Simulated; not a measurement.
# SnRb2I6, PBE: a self-consistent calculation at fixed positions

Program: an electronic-structure code (development build), plane waves with its own PAW datasets. The cell matches entry 1010052 of the Crystallography Open Database, at 0.973 times its volume per atom.

## Input

Lengths are in Å, energies in eV and positions fractional. Keys for the starting density, mixing and convergence are left out.

```yaml
crystal:
  lattice:
    - [0.0, 5.746759, 5.746759]
    - [5.746759, 0.0, 5.746759]
    - [5.746759, 5.746759, 0.0]
  atoms:
    - { symbol: Sn, position: [0.0, 0.0, 0.0] }
    - { symbol: Rb, position: [0.25, 0.25, 0.25] }
    - { symbol: Rb, position: [0.75, 0.75, 0.75] }
    - { symbol: I, position: [0.755, 0.245, 0.245] }
    - { symbol: I, position: [0.245, 0.755, 0.245] }
    - { symbol: I, position: [0.245, 0.755, 0.755] }
    - { symbol: I, position: [0.755, 0.245, 0.755] }
    - { symbol: I, position: [0.245, 0.245, 0.755] }
    - { symbol: I, position: [0.755, 0.755, 0.245] }
kpoints:
  mp_grid: { grid: [3, 3, 3], shift: [0.0, 0.0, 0.0] }
magnetization:
  spin_polarized: false
scf:
  occupations: { method: fermi_dirac }
  lower_state_search: "off"
hamiltonian:
  pseudopotentials: { kind: paw }
  xc: pbe
basis:
  ecutwfc: 420
```

## Result

- Free energy: -57643.9610 eV per cell, -6404.8846 eV per atom (its zero depends on the PAW datasets)
- Energy extrapolated to zero smearing: -57643.9471 eV per cell
- Valence electrons: 134
- k-points at the start of the run: 4
- Spin: not polarised

Electrons near each atom are the smooth valence density's integral over a sphere (radii in Å: Sn 1.40, Rb 1.40, I 1.40). The spheres may overlap, only waves up to 11 Å⁻¹ are summed, and the values aren't ionic charges.

| Atom | Electrons |
|---|---|
| Sn 1 | 12.19 |
| Rb 2 | 7.43 |
| Rb 3 | 7.43 |
| I 4 | 15.11 |
| I 5 | 15.11 |
| I 6 | 15.11 |
| I 7 | 15.11 |
| I 8 | 15.11 |
| I 9 | 15.11 |

Long-wave Fourier components of the smooth valence density, as its integral over the cell times exp(-iG·r), in electrons:

| h k l | d, Å | Re | Im |
|---|---|---|---|
| 1 1 1 | 6.636 | 15.0 | 0.00 |
| 0 0 1 | 6.636 | 15.0 | 0.00 |
| 0 1 0 | 6.636 | 15.0 | 0.00 |
| 1 0 0 | 6.636 | 15.0 | 0.00 |
| 0 1 1 | 5.747 | 26.8 | 0.00 |
| 1 0 1 | 5.747 | 26.8 | 0.00 |
| 1 1 0 | 5.747 | 26.8 | 0.00 |
| 1 1 2 | 4.064 | -4.00 | 0.00 |
| 1 2 1 | 4.064 | -4.00 | 0.00 |
| 1 -1 0 | 4.064 | -4.00 | 0.00 |
| 2 1 1 | 4.064 | -4.00 | 0.00 |
| 0 1 -1 | 4.064 | -4.00 | 0.00 |
| 1 0 -1 | 4.064 | -4.00 | 0.00 |
| 2 2 1 | 3.465 | 8.31 | 0.00 |

This state isn't known to be the ground state.
